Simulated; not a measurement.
# Sm2Mg6Ni2Yb, PBEsol: a self-consistent calculation at fixed positions

Program: an electronic-structure code (development build), plane waves with its own PAW datasets. The cell is a stack of two films. It was generated, and needn't be a real material.

## Input

Lengths are in Å, energies in eV and positions fractional. Keys for the starting density, mixing and convergence are left out.

```yaml
crystal:
  lattice:
    - [5.328119, 0.058742, 0.082006]
    - [2.725315, 5.250292, -0.079849]
    - [0.152797, -0.215938, 9.504361]
  atoms:
    - { symbol: Sm, position: [0.132394, 0.09202, 0.117603], spin: 5.0 }
    - { symbol: Sm, position: [0.411851, 0.45095, 0.27121], spin: 5.0 }
    - { symbol: Mg, position: [0.933326, 0.900012, 0.53044] }
    - { symbol: Mg, position: [0.429467, 0.951151, 0.534059] }
    - { symbol: Mg, position: [0.749112, 0.787175, 0.205066] }
    - { symbol: Mg, position: [0.90653, 0.456301, 0.538463] }
    - { symbol: Ni, position: [0.531862, 0.348129, 0.960022], spin: 2.0 }
    - { symbol: Ni, position: [0.048097, 0.101592, 0.780826], spin: 2.0 }
    - { symbol: Mg, position: [0.648488, 0.940336, 0.845627] }
    - { symbol: Mg, position: [0.885361, 0.517765, 0.909206] }
    - { symbol: Yb, position: [0.335723, 0.543596, 0.729864], spin: 1.0 }
kpoints:
  mp_grid: { grid: [4, 4, 2], shift: [0.0, 0.5, 0.0] }
magnetization:
  spin_polarized: true
scf:
  occupations: { method: fermi_dirac, width: 0.0251 }
hamiltonian:
  pseudopotentials: { kind: paw }
  xc: pbesol
basis:
  ecutwfc: 420
```

## Result

- Free energy: -53045.4053 eV per cell, -4822.3096 eV per atom (its zero depends on the PAW datasets)
- Energy extrapolated to zero smearing: -53045.3765 eV per cell
- Valence electrons: 152
- k-points at the start of the run: 16
- Spin: collinear
- Total spin moment of the cell: about 12.8 μB

Electrons near each atom are the smooth valence density's integral over a sphere (radii in Å: Sm 1.40, Mg 1.40, Ni 1.38, Yb 1.40). The spheres may overlap, only waves up to 11 Å⁻¹ are summed, and the values aren't ionic charges. The spin moments are the program's own, from other spheres that don't overlap.

| Atom | Electrons | Spin moment, μB |
|---|---|---|
| Sm 1 | 13.75 | 5.78 |
| Sm 2 | 13.75 | 5.78 |
| Mg 3 | 9.04 | 0.01 |
| Mg 4 | 8.99 | 0.01 |
| Mg 5 | 8.91 | 0.09 |
| Mg 6 | 8.95 | 0.02 |
| Ni 7 | 17.49 | -0.07 |
| Ni 8 | 17.37 | -0.01 |
| Mg 9 | 9.09 | 0.00 |
| Mg 10 | 9.21 | 0.00 |
| Yb 11 | 22.12 | 0.00 |

Long-wave Fourier components of the smooth valence density, as its integral over the cell times exp(-iG·r), in electrons:

| h k l | d, Å | Re | Im |
|---|---|---|---|
| 0 0 1 | 9.493 | 14.6 | 29.5 |
| 0 1 0 | 5.216 | -9.34 | -10.3 |
| 1 1 0 | 4.789 | 15.8 | 5.87 |
| 0 0 2 | 4.747 | -14.4 | 0.38 |
| 1 0 0 | 4.698 | -4.47 | -8.88 |
| 0 1 -1 | 4.663 | -6.87 | -16.7 |
| 0 1 1 | 4.484 | -0.77 | -22.7 |
| 1 0 1 | 4.295 | -0.79 | 11.3 |
| 1 1 1 | 4.289 | 6.11 | 14.1 |
| 1 1 -1 | 4.263 | 7.08 | -13.5 |
| 1 0 -1 | 4.130 | -15.3 | -1.09 |
| 0 1 -2 | 3.595 | -0.84 | 2.27 |
| 0 1 2 | 3.432 | 14.6 | -16.2 |
| 1 0 2 | 3.425 | -11.9 | 12.8 |

This state isn't known to be the ground state. An open f shell has many self-consistent states, and a run often ends in a higher one.
